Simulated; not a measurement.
# SnCoS4Cu2, r2SCAN: a self-consistent calculation at fixed positions

Program: an electronic-structure code (development build), plane waves with its own PAW datasets. The cell matches entry 1533607 of the Crystallography Open Database, at 1.010 times its volume per atom.

## Input

Lengths are in Å, energies in eV and positions fractional. Keys for the starting density, mixing and convergence are left out.

```yaml
crystal:
  lattice:
    - [-2.70663246, 2.70663246, 5.41216132]
    - [2.70663246, -2.70663246, 5.41216132]
    - [2.70663246, 2.70663246, -5.41216132]
  atoms:
    - { symbol: Sn, position: [0.5, 0.5, 0.0] }
    - { symbol: Co, position: [0.0, 0.0, 0.0] }
    - { symbol: S, position: [0.3753, 0.3753, 0.4842] }
    - { symbol: S, position: [0.6247, 0.1089, 0.0] }
    - { symbol: S, position: [0.8911, 0.8911, 0.5158] }
    - { symbol: S, position: [0.1089, 0.6247, 0.0] }
    - { symbol: Cu, position: [0.75, 0.25, 0.5] }
    - { symbol: Cu, position: [0.25, 0.75, 0.5] }
kpoints:
  mp_grid: { grid: [4, 4, 5], shift: [0.0, 0.0, 0.5] }
magnetization:
  spin_polarized: true
scf:
  occupations: { method: fermi_dirac }
hamiltonian:
  pseudopotentials: { kind: paw }
  xc: r2scan
basis:
  ecutwfc: 500
```

## Result

- Free energy: -28059.5984 eV per cell, -3507.4498 eV per atom (its zero depends on the PAW datasets)
- Energy extrapolated to zero smearing: -28059.5920 eV per cell
- Valence electrons: 93
- k-points at the start of the run: 27
- Spin: collinear
- Total spin moment of the cell: about 3.0 μB

Electrons near each atom are the smooth valence density's integral over a sphere (radii in Å: Sn 1.40, Co 1.39, S 1.32, Cu 1.40). The spheres may overlap, only waves up to 11 Å⁻¹ are summed, and the values aren't ionic charges. The spin moments are the program's own, from other spheres that don't overlap.

| Atom | Electrons | Spin moment, μB |
|---|---|---|
| Sn 1 | 12.31 | 0.00 |
| Co 2 | 16.37 | 2.34 |
| S 3 | 5.48 | 0.06 |
| S 4 | 5.48 | 0.06 |
| S 5 | 5.48 | 0.06 |
| S 6 | 5.48 | 0.06 |
| Cu 7 | 18.79 | 0.07 |
| Cu 8 | 18.79 | 0.07 |

Long-wave Fourier components of the smooth valence density, as its integral over the cell times exp(-iG·r), in electrons:

| h k l | d, Å | Re | Im |
|---|---|---|---|
| 1 1 -1 | 5.412 | -10.0 | 0.00 |
| 0 1 0 | 4.842 | 4.56 | 0.00 |
| 0 1 -1 | 4.842 | 4.56 | 0.00 |
| 1 0 0 | 4.842 | 4.56 | 0.00 |
| 1 0 -1 | 4.842 | 4.56 | 0.00 |
| 0 0 1 | 3.828 | -8.57 | 0.00 |
| 1 -1 0 | 3.828 | -8.57 | 0.00 |
| 0 2 -1 | 3.125 | 50.8 | -11.2 |
| 1 1 0 | 3.125 | 50.8 | 11.2 |
| 1 1 -2 | 3.125 | 50.8 | 11.2 |
| 2 0 -1 | 3.125 | 50.8 | -11.2 |
| 1 2 -2 | 3.002 | 4.05 | 0.00 |
| 1 2 -1 | 3.002 | 4.05 | 0.00 |
| 2 1 -2 | 3.002 | 4.05 | 0.00 |

This state isn't known to be the ground state.
